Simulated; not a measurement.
# AuF2Cs2Br4, HSE06: a self-consistent calculation at fixed positions

Program: an electronic-structure code (development build), plane waves with its own PAW datasets. The cell is a known structure type with other elements put in, at an estimated volume. It was generated, and needn't be a real material.

## Input

Lengths are in Å, energies in eV and positions fractional. Keys for the starting density, mixing and convergence are left out.

```yaml
crystal:
  lattice:
    - [-3.93449, 3.93449, 4.210566]
    - [3.93449, -3.93449, 4.210566]
    - [3.93449, 3.93449, -4.210566]
  atoms:
    - { symbol: Au, position: [0.0, 0.0, 0.0] }
    - { symbol: F, position: [0.34815, 0.34815, 0.0] }
    - { symbol: F, position: [0.65185, 0.65185, 0.0] }
    - { symbol: Cs, position: [0.75, 0.25, 0.5] }
    - { symbol: Cs, position: [0.25, 0.75, 0.5] }
    - { symbol: Br, position: [0.20356, 0.20356, 0.40712] }
    - { symbol: Br, position: [0.20356, 0.79644, 0.0] }
    - { symbol: Br, position: [0.79644, 0.79644, 0.59288] }
    - { symbol: Br, position: [0.79644, 0.20356, 0.0] }
kpoints:
  mp_grid: { grid: [2, 2, 2], shift: [0, 0, 0] }
magnetization:
  spin_polarized: false
scf:
  occupations: { method: fermi_dirac }
hamiltonian:
  pseudopotentials: { kind: paw }
  xc: hse06
basis:
  ecutwfc: 420
```

## Result

The hybrid ran on the mesh above. Its free energy and density were then corrected to a 3×3×3 mesh, by adding the change that a PBE run showed between the two meshes.

- Free energy: -37261.2527 eV per cell, -4140.1392 eV per atom (its zero depends on the PAW datasets)
- Valence electrons: 79
- k-points at the start of the run: 4
- Spin: not polarised

Electrons near each atom are the smooth valence density's integral over a sphere (radii in Å: Au 1.40, F 0.96, Cs 1.40, Br 1.40). The spheres may overlap, only waves up to 11 Å⁻¹ are summed, and the values aren't ionic charges.

| Atom | Electrons |
|---|---|
| Au 1 | 18.43 |
| F 2 | 6.51 |
| F 3 | 6.51 |
| Cs 4 | 6.71 |
| Cs 5 | 6.71 |
| Br 6 | 6.30 |
| Br 7 | 6.30 |
| Br 8 | 6.30 |
| Br 9 | 6.30 |

Long-wave Fourier components of the smooth valence density, as its integral over the cell times exp(-iG·r), in electrons:

| h k l | d, Å | Re | Im |
|---|---|---|---|
| 0 1 -1 | 5.750 | 14.9 | 0.00 |
| 1 0 0 | 5.750 | 14.9 | 0.00 |
| 0 1 0 | 5.750 | 14.9 | 0.00 |
| 1 0 -1 | 5.750 | 14.9 | 0.00 |
| 0 0 1 | 5.564 | 18.8 | 0.00 |
| 1 -1 0 | 5.564 | 18.8 | 0.00 |
| 1 1 -1 | 4.211 | 18.1 | 0.00 |
| 1 -1 1 | 3.934 | 21.5 | 0.00 |
| 1 -1 -1 | 3.934 | 21.5 | 0.00 |
| 0 2 -1 | 3.358 | 17.2 | 0.00 |
| 1 1 0 | 3.358 | 17.2 | 0.00 |
| 2 0 -1 | 3.358 | 17.2 | 0.00 |
| 1 1 -2 | 3.358 | 17.2 | 0.00 |
| 1 0 1 | 3.247 | 2.49 | 0.00 |

This state isn't known to be the ground state.
